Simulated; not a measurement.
# Ba5BrF4, r2SCAN: a self-consistent calculation at fixed positions

Program: an electronic-structure code (development build), plane waves with its own PAW datasets. The system is an isolated atom, molecule or cluster in a periodic box.

## Input

Lengths are in Å, energies in eV and positions fractional. Keys for the starting density, mixing and convergence are left out.

```yaml
crystal:
  lattice:
    - [14.699751, 0.0, 0.0]
    - [0.0, 14.699751, 0.0]
    - [0.0, 0.0, 14.699751]
  atoms:
    - { symbol: Ba, position: [0.344174714, 0.344174714, 0.418104811] }
    - { symbol: Ba, position: [0.5, 0.5, 0.735911644] }
    - { symbol: Br, position: [0.5, 0.5, 0.5] }
    - { symbol: F, position: [0.5, 0.344174714, 0.319799719] }
    - { symbol: F, position: [0.344174714, 0.5, 0.319799719] }
    - { symbol: Ba, position: [0.344174714, 0.655825286, 0.418104811] }
    - { symbol: F, position: [0.5, 0.655825286, 0.319799719] }
    - { symbol: Ba, position: [0.655825286, 0.344174714, 0.418104811] }
    - { symbol: F, position: [0.655825286, 0.5, 0.319799719] }
    - { symbol: Ba, position: [0.655825286, 0.655825286, 0.418104811] }
kpoints:
  mp_grid: { grid: [1, 1, 1], shift: [0.0, 0.0, 0.0] }
magnetization:
  spin_polarized: true
scf:
  occupations: { method: gaussian, width: 0.0939 }
hamiltonian:
  pseudopotentials: { kind: paw }
  xc: r2scan
basis:
  ecutwfc: 500
```

## Result

- Free energy: -35860.7917 eV per cell, -3586.0792 eV per atom (its zero depends on the PAW datasets)
- Energy extrapolated to zero smearing: -35860.7908 eV per cell
- Valence electrons: 85
- k-points at the start of the run: 1 (the crystal's symmetry wasn't imposed)
- Spin: collinear
- Total spin moment of the cell: about 3.0 μB

Electrons near each atom are the smooth valence density's integral over a sphere (radii in Å: Ba 1.40, Br 1.40, F 0.96). The spheres may overlap, only waves up to 11 Å⁻¹ are summed, and the values aren't ionic charges. The spin moments are the program's own, from other spheres that don't overlap.

| Atom | Electrons | Spin moment, μB |
|---|---|---|
| Ba 1 | 7.25 | 0.03 |
| Ba 2 | 7.26 | 0.04 |
| Br 3 | 6.10 | 0.05 |
| F 4 | 6.66 | 0.01 |
| F 5 | 6.66 | 0.01 |
| Ba 6 | 7.25 | 0.03 |
| F 7 | 6.66 | 0.01 |
| Ba 8 | 7.25 | 0.03 |
| F 9 | 6.66 | 0.01 |
| Ba 10 | 7.25 | 0.03 |

Long-wave Fourier components of the smooth valence density, as its integral over the cell times exp(-iG·r), in electrons:

| h k l | d, Å | Re | Im |
|---|---|---|---|
| 0 0 1 | 14.700 | -51.9 | -34.2 |
| 0 1 0 | 14.700 | -59.2 | 0.00 |
| 1 0 0 | 14.700 | -59.2 | 0.00 |
| 0 1 1 | 10.394 | 33.8 | 20.8 |
| 0 1 -1 | 10.394 | 33.8 | -20.8 |
| 1 0 1 | 10.394 | 33.8 | 20.8 |
| 1 0 -1 | 10.394 | 33.8 | -20.8 |
| 1 1 0 | 10.394 | 41.9 | 0.00 |
| 1 -1 0 | 10.394 | 42.1 | 0.00 |
| 1 1 1 | 8.487 | -22.6 | -11.0 |
| 1 1 -1 | 8.487 | -22.6 | 11.0 |
| 1 -1 1 | 8.487 | -22.8 | -11.3 |
| 1 -1 -1 | 8.487 | -22.8 | 11.3 |
| 0 0 2 | 7.350 | -3.50 | 45.9 |

This state isn't known to be the ground state.
